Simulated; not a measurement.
# F6BaPb, PBE: a self-consistent calculation at fixed positions

Program: an electronic-structure code (development build), plane waves with its own PAW datasets. The cell is a slab in vacuum. It was generated, and needn't be a real material.

## Input

Lengths are in Å, energies in eV and positions fractional. Keys for the starting density, mixing and convergence are left out.

```yaml
crystal:
  lattice:
    - [4.97041, 0.0, 0.0]
    - [-0.546878, -4.951033, 0.0]
    - [0.0, 0.0, 14.454793]
  atoms:
    - { symbol: F, position: [0.199359, 0.207205, 0.165968] }
    - { symbol: F, position: [0.147926, 0.732262, 0.300211] }
    - { symbol: F, position: [0.72676, 0.148097, 0.306825] }
    - { symbol: F, position: [0.600066, 0.616388, 0.262395] }
    - { symbol: F, position: [0.082964, 0.679871, 0.115828] }
    - { symbol: F, position: [0.661523, 0.091267, 0.116993] }
    - { symbol: Ba, position: [0.476123, 0.479307, 0.039928] }
    - { symbol: Pb, position: [0.916209, 0.921095, 0.211614] }
kpoints:
  mp_grid: { grid: [4, 4, 1], shift: [0.5, 0.5, 0.0] }
magnetization:
  spin_polarized: false
scf:
  occupations: { method: fermi_dirac }
  lower_state_search: "off"
hamiltonian:
  pseudopotentials: { kind: paw }
  xc: pbe
basis:
  ecutwfc: 420
```

## Result

- Free energy: -22705.7573 eV per cell, -2838.2197 eV per atom (its zero depends on the PAW datasets)
- Energy extrapolated to zero smearing: -22705.7224 eV per cell
- Valence electrons: 66
- k-points at the start of the run: 8
- Spin: not polarised

Electrons near each atom are the smooth valence density's integral over a sphere (radii in Å: F 0.96, Ba 1.40, Pb 1.40). The spheres may overlap, only waves up to 11 Å⁻¹ are summed, and the values aren't ionic charges.

| Atom | Electrons |
|---|---|
| F 1 | 6.72 |
| F 2 | 6.63 |
| F 3 | 6.61 |
| F 4 | 6.57 |
| F 5 | 6.72 |
| F 6 | 6.71 |
| Ba 7 | 7.31 |
| Pb 8 | 12.31 |

Long-wave Fourier components of the smooth valence density, as the integral over the cell of the density times exp(-iG·r), in electrons:

| h k l | d, Å | Re | Im |
|---|---|---|---|
| 0 0 1 | 14.455 | 20.6 | -51.1 |
| 0 0 2 | 7.227 | -23.1 | -19.3 |
| 0 1 0 | 4.951 | 5.74 | 5.82 |
| 1 0 0 | 4.940 | 4.78 | 5.47 |
| 0 0 3 | 4.818 | -3.91 | 5.84 |
| 0 1 1 | 4.684 | 4.67 | -10.1 |
| 0 1 -1 | 4.684 | -7.67 | 7.11 |
| 1 0 1 | 4.675 | 4.41 | -9.77 |
| 1 0 -1 | 4.675 | -7.20 | 5.80 |
| 0 1 2 | 4.085 | -12.4 | -10.6 |
| 0 1 -2 | 4.085 | -7.84 | -2.54 |
| 1 0 2 | 4.079 | -12.6 | -10.3 |
| 1 0 -2 | 4.079 | -6.89 | -1.75 |
| 1 -1 0 | 3.707 | 4.54 | 0.21 |

This state isn't known to be the ground state.
